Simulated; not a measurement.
# SnCo2Nb, HSE06: a self-consistent calculation at fixed positions

Program: an electronic-structure code (development build), plane waves with its own PAW datasets. The cell matches entry 1525519 of the Crystallography Open Database, at 1.042 times its volume per atom.

## Input

Lengths are in Å, energies in eV and positions fractional. Keys for the starting density, mixing and convergence are left out.

```yaml
crystal:
  lattice:
    - [0.0, 3.119511, 3.119511]
    - [3.119511, 0.0, 3.119511]
    - [3.119511, 3.119511, 0.0]
  atoms:
    - { symbol: Sn, position: [0.5, 0.5, 0.5] }
    - { symbol: Co, position: [0.25, 0.25, 0.25] }
    - { symbol: Co, position: [0.75, 0.75, 0.75] }
    - { symbol: Nb, position: [0.0, 0.0, 0.0] }
kpoints:
  mp_grid: { grid: [3, 3, 3], shift: [0, 0, 0] }
magnetization:
  spin_polarized: false
scf:
  occupations: { method: fermi_dirac, width: 0.0105 }
hamiltonian:
  pseudopotentials: { kind: paw }
  xc: hse06
basis:
  ecutwfc: 420
```

## Result

The hybrid ran on the mesh above. Its free energy and density were then corrected to a 5×5×5 mesh, by adding the change that a PBE run showed between the two meshes.

- Free energy: -20829.5437 eV per cell, -5207.3859 eV per atom (its zero depends on the PAW datasets)
- Valence electrons: 61
- k-points at the start of the run: 4
- Spin: not polarised

Electrons near each atom are the smooth valence density's integral over a sphere (radii in Å: Sn 1.40, Co 1.39, Nb 1.40). The spheres may overlap, only waves up to 11 Å⁻¹ are summed, and the values aren't ionic charges.

| Atom | Electrons |
|---|---|
| Sn 1 | 12.36 |
| Co 2 | 16.89 |
| Co 3 | 16.89 |
| Nb 4 | 11.10 |

Long-wave Fourier components of the smooth valence density, as its integral over the cell times exp(-iG·r), in electrons:

| h k l | d, Å | Re | Im |
|---|---|---|---|
| 0 0 1 | 3.602 | -1.37 | 0.00 |
| 0 1 0 | 3.602 | -1.37 | 0.00 |
| 1 0 0 | 3.602 | -1.37 | 0.00 |
| 1 1 1 | 3.602 | -1.37 | 0.00 |
| 0 1 1 | 3.119 | -10.5 | 0.00 |
| 1 0 1 | 3.119 | -10.5 | 0.00 |
| 1 1 0 | 3.119 | -10.5 | 0.00 |
| 0 1 -1 | 2.206 | 31.0 | 0.00 |
| 1 0 -1 | 2.206 | 31.0 | 0.00 |
| 1 1 2 | 2.206 | 31.0 | 0.00 |
| 1 2 1 | 2.206 | 31.0 | 0.00 |
| 1 -1 0 | 2.206 | 31.0 | 0.00 |
| 2 1 1 | 2.206 | 31.0 | 0.00 |
| 1 1 -1 | 1.881 | -1.58 | 0.00 |

This state isn't known to be the ground state.
